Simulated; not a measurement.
# Cl6K2MnC, PBE: a self-consistent calculation at fixed positions

Program: an electronic-structure code (development build), plane waves with its own PAW datasets. The cell is a crystal's, with a point defect. It was generated, and needn't be a real material.

## Input

Lengths are in Å, energies in eV and positions fractional. Keys for the starting density, mixing and convergence are left out.

```yaml
crystal:
  lattice:
    - [0.055542, 4.827151, 4.978122]
    - [4.912326, 0.049707, 4.983957]
    - [4.993962, 4.914621, -0.031929]
  atoms:
    - { symbol: Cl, position: [0.744193, 0.236366, 0.259408] }
    - { symbol: Cl, position: [0.248576, 0.774026, 0.228501] }
    - { symbol: Cl, position: [0.231363, 0.773885, 0.767063] }
    - { symbol: Cl, position: [0.763276, 0.209637, 0.753079] }
    - { symbol: Cl, position: [0.266913, 0.262848, 0.77268] }
    - { symbol: Cl, position: [0.745252, 0.787444, 0.201418] }
    - { symbol: K, position: [0.226845, 0.270221, 0.249507] }
    - { symbol: K, position: [0.713052, 0.769558, 0.75969] }
    - { symbol: Mn, position: [0.995252, 0.034187, 0.987132] }
    - { symbol: C, position: [0.488035, 0.453609, 0.59411] }
kpoints:
  mp_grid: { grid: [3, 3, 3], shift: [0.0, 0.5, 0.0] }
magnetization:
  spin_polarized: false
scf:
  occupations: { method: fermi_dirac }
  lower_state_search: "off"
hamiltonian:
  pseudopotentials: { kind: paw }
  xc: pbe
basis:
  ecutwfc: 420
```

## Result

- Free energy: -13706.7926 eV per cell, -1370.6793 eV per atom (its zero depends on the PAW datasets)
- Energy extrapolated to zero smearing: -13706.6041 eV per cell
- Valence electrons: 79
- k-points at the start of the run: 14
- Spin: not polarised

Electrons near each atom are the smooth valence density's integral over a sphere (radii in Å: Cl 1.28, K 1.40, Mn 1.40, C 1.06). The spheres may overlap, only waves up to 11 Å⁻¹ are summed, and the values aren't ionic charges.

| Atom | Electrons |
|---|---|
| Cl 1 | 6.19 |
| Cl 2 | 6.18 |
| Cl 3 | 6.19 |
| Cl 4 | 6.24 |
| Cl 5 | 6.21 |
| Cl 6 | 6.17 |
| K 7 | 7.79 |
| K 8 | 7.80 |
| Mn 9 | 14.40 |
| C 10 | 3.05 |

Long-wave Fourier components of the smooth valence density, as its integral over the cell times exp(-iG·r), in electrons:

| h k l | d, Å | Re | Im |
|---|---|---|---|
| 0 0 1 | 5.761 | 14.7 | 2.80 |
| 1 1 1 | 5.712 | 7.95 | -0.47 |
| 0 1 0 | 5.633 | 14.3 | -3.53 |
| 1 0 0 | 5.624 | 9.50 | 0.12 |
| 1 1 0 | 4.997 | 12.7 | 0.62 |
| 0 1 1 | 4.924 | 12.6 | 1.13 |
| 1 0 1 | 4.845 | 12.2 | -2.11 |
| 1 0 -1 | 3.516 | 15.9 | 2.26 |
| 1 1 2 | 3.503 | 15.1 | -2.28 |
| 1 2 1 | 3.498 | 16.1 | -0.57 |
| 0 1 -1 | 3.491 | 16.1 | -0.07 |
| 2 1 1 | 3.465 | 16.5 | 2.57 |
| 1 -1 0 | 3.406 | 15.6 | 6.42 |
| 1 1 -1 | 3.019 | 7.62 | -4.11 |

This state isn't known to be the ground state.
